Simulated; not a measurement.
# Mg2Cu4O6, a composed functional: a self-consistent calculation at fixed positions

Program: an electronic-structure code (development build), plane waves with its own PAW datasets. The cell is strained, with displaced atoms. It was generated, and needn't be a real material.

## Input

Lengths are in Å, energies in eV and positions fractional. Keys for the starting density, mixing and convergence are left out.

```yaml
crystal:
  lattice:
    - [3.9422, 0.004409, 0.022863]
    - [0.010307, 9.418749, -0.146207]
    - [0.018233, -0.049882, 3.153768]
  atoms:
    - { symbol: Mg, position: [0.248781, 0.255869, 0.403551] }
    - { symbol: Mg, position: [0.750722, 0.752143, 0.635306] }
    - { symbol: Cu, position: [0.755119, 0.08756, 0.810506] }
    - { symbol: Cu, position: [0.743834, 0.409938, 0.819911] }
    - { symbol: Cu, position: [0.252662, 0.917786, 0.199927] }
    - { symbol: Cu, position: [0.255405, 0.595991, 0.169674] }
    - { symbol: O, position: [0.750821, 0.251904, 0.455689] }
    - { symbol: O, position: [0.23135, 0.74887, 0.53002] }
    - { symbol: O, position: [0.240897, 0.088384, 0.880144] }
    - { symbol: O, position: [0.229579, 0.417696, 0.87553] }
    - { symbol: O, position: [0.762588, 0.911076, 0.129694] }
    - { symbol: O, position: [0.760352, 0.595246, 0.131731] }
kpoints:
  mp_grid: { grid: [5, 2, 6], shift: [0.5, 0.5, 0.0] }
magnetization:
  spin_polarized: false
scf:
  occupations: { method: fermi_dirac }
  lower_state_search: "off"
hamiltonian:
  pseudopotentials: { kind: paw }
  xc: { exchange: pbe, correlation: pbe }
basis:
  ecutwfc: 420
```

## Result

- Free energy: -33752.1067 eV per cell, -2812.6756 eV per atom (its zero depends on the PAW datasets)
- Energy extrapolated to zero smearing: -33752.0321 eV per cell
- Valence electrons: 132
- k-points at the start of the run: 30
- Spin: not polarised

Electrons near each atom are the smooth valence density's integral over a sphere (radii in Å: Mg 1.40, Cu 1.40, O 0.95). The spheres may overlap, only waves up to 11 Å⁻¹ are summed, and the values aren't ionic charges.

| Atom | Electrons |
|---|---|
| Mg 1 | 9.66 |
| Mg 2 | 9.71 |
| Cu 3 | 19.06 |
| Cu 4 | 19.22 |
| Cu 5 | 19.12 |
| Cu 6 | 19.42 |
| O 7 | 5.77 |
| O 8 | 5.79 |
| O 9 | 5.70 |
| O 10 | 5.72 |
| O 11 | 5.70 |
| O 12 | 5.71 |

Long-wave Fourier components of the smooth valence density, as its integral over the cell times exp(-iG·r), in electrons:

| h k l | d, Å | Re | Im |
|---|---|---|---|
| 0 1 0 | 9.415 | 0.68 | 0.47 |
| 0 2 0 | 4.708 | 11.2 | -0.50 |
| 1 0 0 | 3.942 | 1.50 | 0.09 |
| 1 1 0 | 3.639 | 18.1 | 0.04 |
| 1 -1 0 | 3.633 | -16.3 | -0.16 |
| 0 0 1 | 3.152 | 16.6 | 0.70 |
| 0 3 0 | 3.138 | 5.29 | -0.45 |
| 1 2 0 | 3.026 | -1.45 | -0.95 |
| 1 -2 0 | 3.019 | 0.83 | -0.23 |
| 0 1 -1 | 3.018 | -25.5 | 2.27 |
| 0 1 1 | 2.962 | 21.0 | 0.08 |
| 0 2 -1 | 2.658 | 32.0 | -2.12 |
| 0 2 1 | 2.582 | 31.7 | -3.01 |
| 1 0 1 | 2.476 | -43.9 | 1.58 |

This state isn't known to be the ground state.
